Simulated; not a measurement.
# Ag2K2F8, PBE: a self-consistent calculation at fixed positions

Program: an electronic-structure code (development build), plane waves with its own PAW datasets. The cell is disordered. It was generated, and needn't be a real material.

## Input

Lengths are in Å, energies in eV and positions fractional. Keys for the starting density, mixing and convergence are left out.

```yaml
crystal:
  lattice:
    - [6.850689, 0.145348, 0.087628]
    - [-0.302144, 5.865294, 1.049598]
    - [0.607958, -0.605939, 5.345188]
  atoms:
    - { symbol: Ag, position: [0.304212, 0.35352, 0.432368] }
    - { symbol: Ag, position: [0.556204, 0.397859, 0.855319] }
    - { symbol: K, position: [0.054131, 0.836735, 0.559418] }
    - { symbol: K, position: [0.656796, 0.88583, 0.131247] }
    - { symbol: F, position: [0.661317, 0.444034, 0.389297] }
    - { symbol: F, position: [0.967398, 0.190926, 0.890352] }
    - { symbol: F, position: [0.296933, 0.834359, 0.93844] }
    - { symbol: F, position: [0.285686, 0.095623, 0.101989] }
    - { symbol: F, position: [0.200139, 0.450406, 0.970575] }
    - { symbol: F, position: [0.857733, 0.245327, 0.445912] }
    - { symbol: F, position: [0.636502, 0.070458, 0.6099] }
    - { symbol: F, position: [0.927647, 0.468928, 0.022456] }
kpoints:
  mp_grid: { grid: [3, 3, 4], shift: [0.0, 0.0, 0.5] }
magnetization:
  spin_polarized: false
scf:
  occupations: { method: gaussian, width: 0.0647 }
  lower_state_search: "off"
hamiltonian:
  pseudopotentials: { kind: paw }
  xc: pbe
basis:
  ecutwfc: 420
```

## Result

- Free energy: -24709.8478 eV per cell, -2059.1540 eV per atom (its zero depends on the PAW datasets)
- Energy extrapolated to zero smearing: -24709.8155 eV per cell
- Valence electrons: 112
- k-points at the start of the run: 18
- Spin: not polarised

Electrons near each atom are the smooth valence density's integral over a sphere (radii in Å: Ag 1.40, K 1.40, F 0.96). The spheres may overlap, only waves up to 11 Å⁻¹ are summed, and the values aren't ionic charges.

| Atom | Electrons |
|---|---|
| Ag 1 | 17.67 |
| Ag 2 | 17.68 |
| K 3 | 7.78 |
| K 4 | 7.80 |
| F 5 | 6.55 |
| F 6 | 6.50 |
| F 7 | 6.50 |
| F 8 | 6.51 |
| F 9 | 6.49 |
| F 10 | 6.47 |
| F 11 | 6.55 |
| F 12 | 6.46 |

Long-wave Fourier components of the smooth valence density, as its integral over the cell times exp(-iG·r), in electrons:

| h k l | d, Å | Re | Im |
|---|---|---|---|
| 1 0 0 | 6.797 | -11.5 | -5.45 |
| 0 1 0 | 5.952 | -15.8 | -31.6 |
| 0 0 1 | 5.363 | 6.43 | 4.40 |
| 1 -1 0 | 4.558 | 7.35 | -4.09 |
| 1 0 1 | 4.490 | -5.04 | -5.40 |
| 1 1 0 | 4.402 | 7.84 | 8.67 |
| 0 1 1 | 4.113 | -0.70 | 5.91 |
| 1 0 -1 | 3.976 | 3.30 | -0.60 |
| 0 1 -1 | 3.867 | -3.14 | 8.51 |
| 1 1 1 | 3.635 | -9.31 | 1.49 |
| 1 -1 1 | 3.536 | -3.45 | -4.28 |
| 1 -1 -1 | 3.413 | -14.2 | 4.46 |
| 2 0 0 | 3.398 | -8.36 | -5.10 |
| 1 1 -1 | 3.210 | 0.16 | -36.5 |

This state isn't known to be the ground state.
